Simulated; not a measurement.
# Mo2S4, PBE: a self-consistent calculation at fixed positions

Program: an electronic-structure code (development build), plane waves with its own PAW datasets. The cell is strained, with displaced atoms. It was generated, and needn't be a real material.

## Input

Lengths are in Å, energies in eV and positions fractional. Keys for the starting density, mixing and convergence are left out.

```yaml
crystal:
  lattice:
    - [3.090888, 0.10631, 0.055824]
    - [-1.453377, 2.711571, 0.032488]
    - [0.217174, 0.271328, 12.493155]
  atoms:
    - { symbol: Mo, position: [0.337552, 0.657028, 0.244117] }
    - { symbol: Mo, position: [0.636426, 0.324487, 0.750095] }
    - { symbol: S, position: [0.339737, 0.68215, 0.629726] }
    - { symbol: S, position: [0.660255, 0.311433, 0.130264] }
    - { symbol: S, position: [0.323998, 0.684882, 0.868016] }
    - { symbol: S, position: [0.658274, 0.308076, 0.371603] }
kpoints:
  mp_grid: { grid: [6, 6, 2], shift: [0.5, 0.0, 0.5] }
magnetization:
  spin_polarized: false
scf:
  occupations: { method: fermi_dirac, width: 0.0808 }
  lower_state_search: "off"
hamiltonian:
  pseudopotentials: { kind: paw }
  xc: pbe
basis:
  ecutwfc: 420
```

## Result

- Free energy: -13524.7126 eV per cell, -2254.1188 eV per atom (its zero depends on the PAW datasets)
- Energy extrapolated to zero smearing: -13524.7124 eV per cell
- Valence electrons: 52
- k-points at the start of the run: 36
- Spin: not polarised

Electrons near each atom are the smooth valence density's integral over a sphere (radii in Å: Mo 1.40, S 1.32). The spheres may overlap, only waves up to 11 Å⁻¹ are summed, and the values aren't ionic charges.

| Atom | Electrons |
|---|---|
| Mo 1 | 13.18 |
| Mo 2 | 13.23 |
| S 3 | 5.59 |
| S 4 | 5.71 |
| S 5 | 5.64 |
| S 6 | 5.47 |

Long-wave Fourier components of the smooth valence density, as its integral over the cell times exp(-iG·r), in electrons:

| h k l | d, Å | Re | Im |
|---|---|---|---|
| 0 0 1 | 12.479 | 0.40 | 0.08 |
| 0 0 2 | 6.239 | -25.1 | -0.88 |
| 0 0 3 | 4.160 | -1.31 | -0.24 |
| 0 0 4 | 3.120 | 5.05 | 1.13 |
| 1 0 0 | 2.772 | -13.1 | -0.81 |
| 0 1 0 | 2.758 | -10.6 | -0.48 |
| 1 0 1 | 2.735 | -5.65 | -1.05 |
| 0 1 1 | 2.717 | 5.90 | 0.77 |
| 1 0 -1 | 2.677 | 5.63 | 0.51 |
| 0 1 -1 | 2.670 | -6.15 | -0.33 |
| 1 -1 0 | 2.619 | -10.1 | -0.16 |
| 1 0 2 | 2.582 | 7.61 | 1.09 |
| 1 -1 1 | 2.567 | 7.04 | 0.33 |
| 0 1 2 | 2.562 | 6.98 | 0.67 |

This state isn't known to be the ground state.
